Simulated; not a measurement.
# O6Pb2TeMg, PBE: a self-consistent calculation at fixed positions

Program: an electronic-structure code (development build), plane waves with its own PAW datasets. The cell is strained, with displaced atoms. It was generated, and needn't be a real material.

## Input

Lengths are in Å, energies in eV and positions fractional. Keys for the starting density, mixing and convergence are left out.

```yaml
crystal:
  lattice:
    - [0.071809, 4.102777, 4.017908]
    - [3.979886, 0.11545, 3.974267]
    - [4.059575, 4.138825, 0.035762]
  atoms:
    - { symbol: O, position: [0.747951, 0.306014, 0.240487] }
    - { symbol: O, position: [0.25908, 0.755844, 0.252476] }
    - { symbol: O, position: [0.243774, 0.698568, 0.775196] }
    - { symbol: O, position: [0.75086, 0.281342, 0.749892] }
    - { symbol: O, position: [0.259457, 0.255054, 0.773933] }
    - { symbol: O, position: [0.792619, 0.805609, 0.185202] }
    - { symbol: Pb, position: [0.23544, 0.227154, 0.266696] }
    - { symbol: Pb, position: [0.751941, 0.74583, 0.710083] }
    - { symbol: Te, position: [0.497927, 0.518633, 0.479157] }
    - { symbol: Mg, position: [0.05871, 0.931776, 0.989045] }
kpoints:
  mp_grid: { grid: [4, 4, 4], shift: [0.5, 0.0, 0.5] }
magnetization:
  spin_polarized: false
scf:
  occupations: { method: gaussian, width: 0.062 }
  lower_state_search: "off"
hamiltonian:
  pseudopotentials: { kind: paw }
  xc: pbe
basis:
  ecutwfc: 420
```

## Result

- Free energy: -36116.8571 eV per cell, -3611.6857 eV per atom (its zero depends on the PAW datasets)
- Energy extrapolated to zero smearing: -36116.8571 eV per cell
- Valence electrons: 90
- k-points at the start of the run: 32
- Spin: not polarised

Electrons near each atom are the smooth valence density's integral over a sphere (radii in Å: O 0.95, Pb 1.40, Te 1.40, Mg 1.40). The spheres may overlap, only waves up to 11 Å⁻¹ are summed, and the values aren't ionic charges.

| Atom | Electrons |
|---|---|
| O 1 | 5.76 |
| O 2 | 5.78 |
| O 3 | 5.77 |
| O 4 | 5.59 |
| O 5 | 5.67 |
| O 6 | 5.71 |
| Pb 7 | 11.78 |
| Pb 8 | 11.79 |
| Te 9 | 15.09 |
| Mg 10 | 11.08 |

Long-wave Fourier components of the smooth valence density, as its integral over the cell times exp(-iG·r), in electrons:

| h k l | d, Å | Re | Im |
|---|---|---|---|
| 1 1 1 | 4.712 | -4.76 | 1.18 |
| 0 0 1 | 4.657 | -3.28 | -0.89 |
| 1 0 0 | 4.603 | -2.26 | -3.16 |
| 0 1 0 | 4.536 | -5.87 | 4.74 |
| 1 0 1 | 4.060 | 10.2 | -3.06 |
| 0 1 1 | 3.982 | 10.1 | -0.21 |
| 1 1 0 | 3.978 | 10.9 | -0.86 |
| 1 1 2 | 2.898 | 20.0 | 7.84 |
| 2 1 1 | 2.870 | 21.1 | 6.89 |
| 1 0 -1 | 2.818 | 20.7 | -2.93 |
| 0 1 -1 | 2.814 | 20.1 | 4.19 |
| 1 2 1 | 2.811 | 21.0 | 8.30 |
| 1 -1 0 | 2.791 | 19.0 | -5.34 |
| 2 1 2 | 2.478 | -6.01 | -2.57 |

This state isn't known to be the ground state.
